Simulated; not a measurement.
# HgAg2I4, a composed functional: a self-consistent calculation at fixed positions

Program: an electronic-structure code (development build), plane waves with its own PAW datasets. The cell is strained, with displaced atoms. It was generated, and needn't be a real material.

## Input

Lengths are in Å, energies in eV and positions fractional. Keys for the starting density, mixing and convergence are left out.

```yaml
crystal:
  lattice:
    - [0.006922, 6.467533, -0.032462]
    - [6.437634, 0.006922, -0.007762]
    - [3.230039, 3.269687, -6.518361]
  atoms:
    - { symbol: Hg, position: [0.021827, 0.006013, 0.984455] }
    - { symbol: Ag, position: [0.519225, 0.49782, 0.978071] }
    - { symbol: I, position: [0.387827, 0.396847, 0.71184] }
    - { symbol: I, position: [0.568129, 0.124112, 0.29147] }
    - { symbol: I, position: [0.882867, 0.866104, 0.733745] }
    - { symbol: I, position: [0.084758, 0.633239, 0.263388] }
    - { symbol: Ag, position: [0.726449, 0.239356, 0.518785] }
kpoints:
  mp_grid: { grid: [3, 3, 3], shift: [0.0, 0.0, 0.5] }
magnetization:
  spin_polarized: false
scf:
  occupations: { method: cold, width: 0.0179 }
  lower_state_search: "off"
hamiltonian:
  pseudopotentials: { kind: paw }
  xc: { exchange: r2scan, correlation: pbesol }
basis:
  ecutwfc: 500
```

## Result

- Free energy: -59220.0252 eV per cell, -8460.0036 eV per atom (its zero depends on the PAW datasets)
- Energy extrapolated to zero smearing: -59220.0252 eV per cell
- Valence electrons: 126
- k-points at the start of the run: 14
- Spin: not polarised

Electrons near each atom are the smooth valence density's integral over a sphere (radii in Å: Hg 1.40, Ag 1.40, I 1.40). The spheres may overlap, only waves up to 11 Å⁻¹ are summed, and the values aren't ionic charges.

| Atom | Electrons |
|---|---|
| Hg 1 | 18.46 |
| Ag 2 | 17.95 |
| I 3 | 15.14 |
| I 4 | 15.11 |
| I 5 | 15.12 |
| I 6 | 15.11 |
| Ag 7 | 18.11 |

Long-wave Fourier components of the smooth valence density, as its integral over the cell times exp(-iG·r), in electrons:

| h k l | d, Å | Re | Im |
|---|---|---|---|
| 0 0 1 | 6.498 | 7.44 | 6.09 |
| 1 0 1 | 5.813 | 2.79 | -17.1 |
| 0 1 1 | 5.774 | -0.01 | 16.0 |
| 1 0 0 | 5.767 | -3.08 | 15.3 |
| 0 1 0 | 5.763 | 0.34 | -15.0 |
| 1 1 1 | 4.567 | 15.8 | -1.12 |
| 1 -1 0 | 4.558 | 17.0 | -14.2 |
| 1 1 2 | 3.752 | 47.3 | -44.5 |
| 1 -1 1 | 3.741 | 36.2 | 46.3 |
| 1 -1 -1 | 3.722 | 48.9 | -47.9 |
| 1 1 0 | 3.721 | 38.6 | 45.2 |
| 1 0 2 | 3.616 | -3.18 | 12.1 |
| 0 1 2 | 3.598 | 0.28 | -13.9 |
| 0 1 -1 | 3.590 | -1.64 | 17.4 |

This state isn't known to be the ground state.
